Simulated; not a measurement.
# Y2C2O5, r2SCAN: a self-consistent calculation at fixed positions

Program: an electronic-structure code (development build), plane waves with its own PAW datasets. The cell is a crystal's, with a point defect. It was generated, and needn't be a real material.

## Input

Lengths are in Å, energies in eV and positions fractional. Keys for the starting density, mixing and convergence are left out.

```yaml
crystal:
  lattice:
    - [2.445597, 4.342741, -0.103835]
    - [-2.409903, 4.322133, -0.068406]
    - [-0.050176, -2.995727, 5.387579]
  atoms:
    - { symbol: "Y", position: [0.00933, 0.010569, 0.002813] }
    - { symbol: "Y", position: [0.478274, 0.493876, 0.500778] }
    - { symbol: C, position: [0.257465, 0.260964, 0.778056] }
    - { symbol: C, position: [0.749049, 0.770703, 0.267077] }
    - { symbol: O, position: [0.530499, 0.978317, 0.766681] }
    - { symbol: O, position: [0.260773, 0.490536, 0.739206] }
    - { symbol: O, position: [0.985277, 0.234141, 0.744327] }
    - { symbol: O, position: [0.5051, 0.97916, 0.243247] }
    - { symbol: O, position: [0.737934, 0.472099, 0.222635] }
kpoints:
  mp_grid: { grid: [5, 5, 4], shift: [0.5, 0.5, 0.5] }
magnetization:
  spin_polarized: true
scf:
  occupations: { method: gaussian, width: 0.0132 }
hamiltonian:
  pseudopotentials: { kind: paw }
  xc: r2scan
total_charge: -1
basis:
  ecutwfc: 500
```

## Result

- Free energy: -11056.1524 eV per cell, -1228.4614 eV per atom (its zero depends on the PAW datasets)
- Energy extrapolated to zero smearing: -11056.1523 eV per cell
- Valence electrons: 61
- k-points at the start of the run: 50
- Spin: collinear
- Total spin moment of the cell: about -1.0 μB

Electrons near each atom are the smooth valence density's integral over a sphere (radii in Å: Y 1.40, C 1.06, O 0.95). The spheres may overlap, only waves up to 11 Å⁻¹ are summed, and the values aren't ionic charges. The spin moments are the program's own, from other spheres that don't overlap.

| Atom | Electrons | Spin moment, μB |
|---|---|---|
| Y 1 | 9.18 | -0.03 |
| Y 2 | 9.07 | -0.10 |
| C 3 | 5.72 | -0.17 |
| C 4 | 5.68 | 0.01 |
| O 5 | 6.01 | -0.03 |
| O 6 | 6.12 | -0.03 |
| O 7 | 6.01 | -0.03 |
| O 8 | 6.37 | 0.01 |
| O 9 | 5.93 | -0.01 |

Long-wave Fourier components of the smooth valence density, as its integral over the cell times exp(-iG·r), in electrons:

| h k l | d, Å | Re | Im |
|---|---|---|---|
| 0 0 1 | 5.327 | 1.38 | 5.17 |
| 1 1 -1 | 4.222 | 4.95 | -2.88 |
| 1 0 0 | 4.074 | -5.61 | 0.32 |
| 0 1 0 | 4.074 | 0.58 | -5.46 |
| 1 0 -1 | 3.803 | -1.70 | -3.67 |
| 1 1 0 | 3.745 | 0.14 | -3.72 |
| 0 1 -1 | 3.743 | 3.43 | -0.69 |
| 1 1 -2 | 2.996 | 22.6 | 6.45 |
| 0 1 1 | 2.891 | 18.1 | -0.97 |
| 1 0 1 | 2.865 | 20.4 | 4.86 |
| 0 0 2 | 2.663 | -14.5 | -0.83 |
| 1 0 -2 | 2.594 | 3.64 | -1.40 |
| 0 1 -2 | 2.557 | -0.19 | 0.75 |
| 1 1 1 | 2.524 | -4.94 | -2.21 |

This state isn't known to be the ground state.
